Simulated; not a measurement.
# S4Au6Cs2, r2SCAN: a self-consistent calculation at fixed positions

Program: an electronic-structure code (development build), plane waves with its own PAW datasets. The cell is a slab in vacuum. It was generated, and needn't be a real material.

## Input

Lengths are in Å, energies in eV and positions fractional. Keys for the starting density, mixing and convergence are left out.

```yaml
crystal:
  lattice:
    - [5.02196, 0.0, 0.0]
    - [0.20619, -6.231394, 0.0]
    - [0.0, 0.0, 26.37961455]
  atoms:
    - { symbol: S, position: [0.260001, 0.887125, 0.45709622] }
    - { symbol: S, position: [0.350695, 0.346142, 0.67778149] }
    - { symbol: S, position: [0.693865, 0.386001, 0.39923409] }
    - { symbol: S, position: [0.691997, 0.858151, 0.60668497] }
    - { symbol: Au, position: [0.967156, 0.647916, 0.43719997] }
    - { symbol: Au, position: [0.014567, 0.155572, 0.64917094] }
    - { symbol: Au, position: [0.986602, 0.47231, 0.33109263] }
    - { symbol: Au, position: [0.935867, 0.904166, 0.53127726] }
    - { symbol: Au, position: [0.03181, 0.095154, 0.42576628] }
    - { symbol: Au, position: [0.993113, 0.634849, 0.63711588] }
    - { symbol: Cs, position: [0.541418, 0.90384, 0.32221851] }
    - { symbol: Cs, position: [0.512279, 0.349486, 0.53603036] }
kpoints:
  mp_grid: { grid: [4, 3, 1], shift: [0.5, 0.5, 0.0] }
magnetization:
  spin_polarized: false
scf:
  occupations: { method: fermi_dirac }
  lower_state_search: "off"
hamiltonian:
  pseudopotentials: { kind: paw }
  xc: r2scan
efield:
  axis: 3
  dipole_correction: true
  amplitude: 0.049
basis:
  ecutwfc: 500
```

## Result

- Free energy: -93975.5405 eV per cell, -7831.2950 eV per atom (its zero depends on the PAW datasets)
- Energy extrapolated to zero smearing: -93975.4035 eV per cell
- Valence electrons: 156
- k-points at the start of the run: 6
- Spin: not polarised

Electrons near each atom are the smooth valence density's integral over a sphere (radii in Å: S 1.32, Au 1.40, Cs 1.40). The spheres may overlap, only waves up to 11 Å⁻¹ are summed, and the values aren't ionic charges.

| Atom | Electrons |
|---|---|
| S 1 | 6.42 |
| S 2 | 5.20 |
| S 3 | 5.36 |
| S 4 | 5.47 |
| Au 5 | 18.05 |
| Au 6 | 17.79 |
| Au 7 | 17.78 |
| Au 8 | 17.84 |
| Au 9 | 18.39 |
| Au 10 | 17.87 |
| Cs 11 | 6.67 |
| Cs 12 | 6.67 |

Long-wave Fourier components of the smooth valence density, as the integral over the cell of the density times exp(-iG·r), in electrons:

| h k l | d, Å | Re | Im |
|---|---|---|---|
| 0 0 1 | 26.380 | -116 | -0.98 |
| 0 0 2 | 13.190 | 29.9 | 2.06 |
| 0 0 3 | 8.793 | 32.6 | -7.21 |
| 0 0 4 | 6.595 | -36.0 | 18.7 |
| 0 1 0 | 6.231 | 1.06 | 7.37 |
| 0 1 1 | 6.064 | -4.39 | -1.02 |
| 0 1 -1 | 6.064 | -10.2 | -18.9 |
| 0 1 2 | 5.634 | 19.2 | 4.53 |
| 0 1 -2 | 5.634 | 19.0 | 24.1 |
| 0 0 5 | 5.276 | 3.65 | -29.4 |
| 0 1 3 | 5.084 | -29.5 | -11.7 |
| 0 1 -3 | 5.084 | -17.0 | -16.5 |
| 1 0 0 | 5.019 | 75.3 | 9.07 |
| 1 0 1 | 4.931 | -53.6 | -6.30 |

This state isn't known to be the ground state.
